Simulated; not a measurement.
# La2Ge4, r2SCAN: a self-consistent calculation at fixed positions

Program: an electronic-structure code (development build), plane waves with its own PAW datasets. The cell is a known structure type with other elements put in, then strained and with its atoms displaced. It was generated, and needn't be a real material.

## Input

Lengths are in Å, energies in eV and positions fractional. Keys for the starting density, mixing and convergence are left out.

```yaml
crystal:
  lattice:
    - [3.995504, -0.008724, 0.007681]
    - [2.014907, -7.810939, -0.009273]
    - [-0.00761, -0.006607, -3.926075]
  atoms:
    - { symbol: La, position: [0.153818, 0.797341, 0.685855] }
    - { symbol: La, position: [0.879242, 0.233906, 0.298323] }
    - { symbol: Ge, position: [0.682516, 0.493306, 0.794082] }
    - { symbol: Ge, position: [0.20184, 0.524297, 0.275146] }
    - { symbol: Ge, position: [0.509177, 0.076635, 0.770685] }
    - { symbol: Ge, position: [0.593315, 0.919467, 0.175987] }
kpoints:
  mp_grid: { grid: [5, 3, 5], shift: [0.5, 0.5, 0.0] }
magnetization:
  spin_polarized: false
scf:
  occupations: { method: methfessel_paxton, width: 0.024 }
  lower_state_search: "off"
hamiltonian:
  pseudopotentials: { kind: paw }
  xc: r2scan
basis:
  ecutwfc: 500
```

## Result

- Free energy: -29740.9359 eV per cell, -4956.8226 eV per atom (its zero depends on the PAW datasets)
- Energy extrapolated to zero smearing: -29740.9358 eV per cell
- Valence electrons: 78
- k-points at the start of the run: 38
- Spin: not polarised

Electrons near each atom are the smooth valence density's integral over a sphere (radii in Å: La 1.40, Ge 1.40). The spheres may overlap, only waves up to 11 Å⁻¹ are summed, and the values aren't ionic charges.

| Atom | Electrons |
|---|---|
| La 1 | 8.46 |
| La 2 | 8.42 |
| Ge 3 | 13.03 |
| Ge 4 | 13.03 |
| Ge 5 | 13.64 |
| Ge 6 | 13.64 |

Long-wave Fourier components of the smooth valence density, as its integral over the cell times exp(-iG·r), in electrons:

| h k l | d, Å | Re | Im |
|---|---|---|---|
| 0 1 0 | 7.806 | 0.69 | 1.37 |
| 0 0 1 | 3.926 | 3.66 | 0.59 |
| 0 2 0 | 3.903 | 23.1 | 0.06 |
| 1 1 0 | 3.875 | -7.18 | 5.62 |
| 1 0 0 | 3.867 | -14.0 | 5.46 |
| 0 1 1 | 3.512 | 5.63 | 2.99 |
| 0 1 -1 | 3.503 | 1.17 | -1.23 |
| 1 2 0 | 3.176 | -21.8 | 4.00 |
| 1 -1 0 | 3.163 | -19.9 | 4.55 |
| 0 2 1 | 2.773 | 14.8 | 4.37 |
| 0 2 -1 | 2.763 | -2.48 | 1.09 |
| 1 1 -1 | 2.762 | -15.7 | -8.82 |
| 1 0 -1 | 2.761 | 0.25 | 15.7 |
| 1 1 1 | 2.754 | 4.00 | 3.76 |

This state isn't known to be the ground state.
